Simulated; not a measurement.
# Ag4Cd4, a composed functional: a self-consistent calculation at fixed positions

Program: an electronic-structure code (development build), plane waves with its own PAW datasets. The cell is a known structure type with other elements put in, at an estimated volume, with no exact symmetry. It was generated, and needn't be a real material.

## Input

Lengths are in Å, energies in eV and positions fractional. Keys for the starting density, mixing and convergence are left out.

```yaml
crystal:
  lattice:
    - [3.17377437, 0.05889071, -3.32197029]
    - [0.07627428, 6.64326148, -0.04150614]
    - [3.36617383, 0.01738457, 3.51436975]
  atoms:
    - { symbol: Ag, position: [0.000814, 0.007347, 0.002444] }
    - { symbol: Ag, position: [0.993825, 0.496956, 0.017291] }
    - { symbol: Ag, position: [0.490195, 0.003891, 0.507115] }
    - { symbol: Ag, position: [0.496378, 0.482163, 0.510021] }
    - { symbol: Cd, position: [0.000474, 0.258734, 0.50101] }
    - { symbol: Cd, position: [0.996463, 0.750519, 0.51772] }
    - { symbol: Cd, position: [0.485812, 0.247993, 0.993049] }
    - { symbol: Cd, position: [0.486072, 0.763995, 0.988308] }
kpoints:
  mp_grid: { grid: [4, 3, 4], shift: [0.0, 0.0, 0.0] }
magnetization:
  spin_polarized: false
scf:
  occupations: { method: fermi_dirac, width: 0.0285 }
  lower_state_search: "off"
hamiltonian:
  pseudopotentials: { kind: paw }
  xc: { exchange: r2scan, correlation: pbe }
basis:
  ecutwfc: 500
```

## Result

- Free energy: -63486.2064 eV per cell, -7935.7758 eV per atom (its zero depends on the PAW datasets)
- Energy extrapolated to zero smearing: -63486.2017 eV per cell
- Valence electrons: 156
- k-points at the start of the run: 26
- Spin: not polarised

Electrons near each atom are the smooth valence density's integral over a sphere (radii in Å: Ag 1.40, Cd 1.40). The spheres may overlap, only waves up to 11 Å⁻¹ are summed, and the values aren't ionic charges.

| Atom | Electrons |
|---|---|
| Ag 1 | 18.13 |
| Ag 2 | 18.10 |
| Ag 3 | 18.12 |
| Ag 4 | 18.12 |
| Cd 5 | 18.83 |
| Cd 6 | 18.76 |
| Cd 7 | 18.82 |
| Cd 8 | 18.77 |

Long-wave Fourier components of the smooth valence density, as its integral over the cell times exp(-iG·r), in electrons:

| h k l | d, Å | Re | Im |
|---|---|---|---|
| 0 1 0 | 6.641 | 0.97 | -3.54 |
| 0 0 1 | 4.862 | -0.01 | 3.71 |
| 1 0 0 | 4.589 | 0.15 | -3.41 |
| 0 1 1 | 3.938 | 0.32 | 2.27 |
| 0 1 -1 | 3.908 | 4.35 | -0.19 |
| 1 1 0 | 3.821 | -2.87 | -0.23 |
| 1 -1 0 | 3.731 | -1.92 | -2.43 |
| 1 0 -1 | 3.414 | -3.33 | 1.95 |
| 0 2 0 | 3.321 | -3.32 | 5.45 |
| 1 0 1 | 3.265 | -2.90 | -4.30 |
| 1 1 -1 | 3.053 | 1.05 | -3.95 |
| 1 -1 -1 | 3.020 | -2.01 | 0.91 |
| 1 1 1 | 2.958 | -1.32 | -1.27 |
| 1 -1 1 | 2.903 | 0.24 | 3.46 |

This state isn't known to be the ground state.
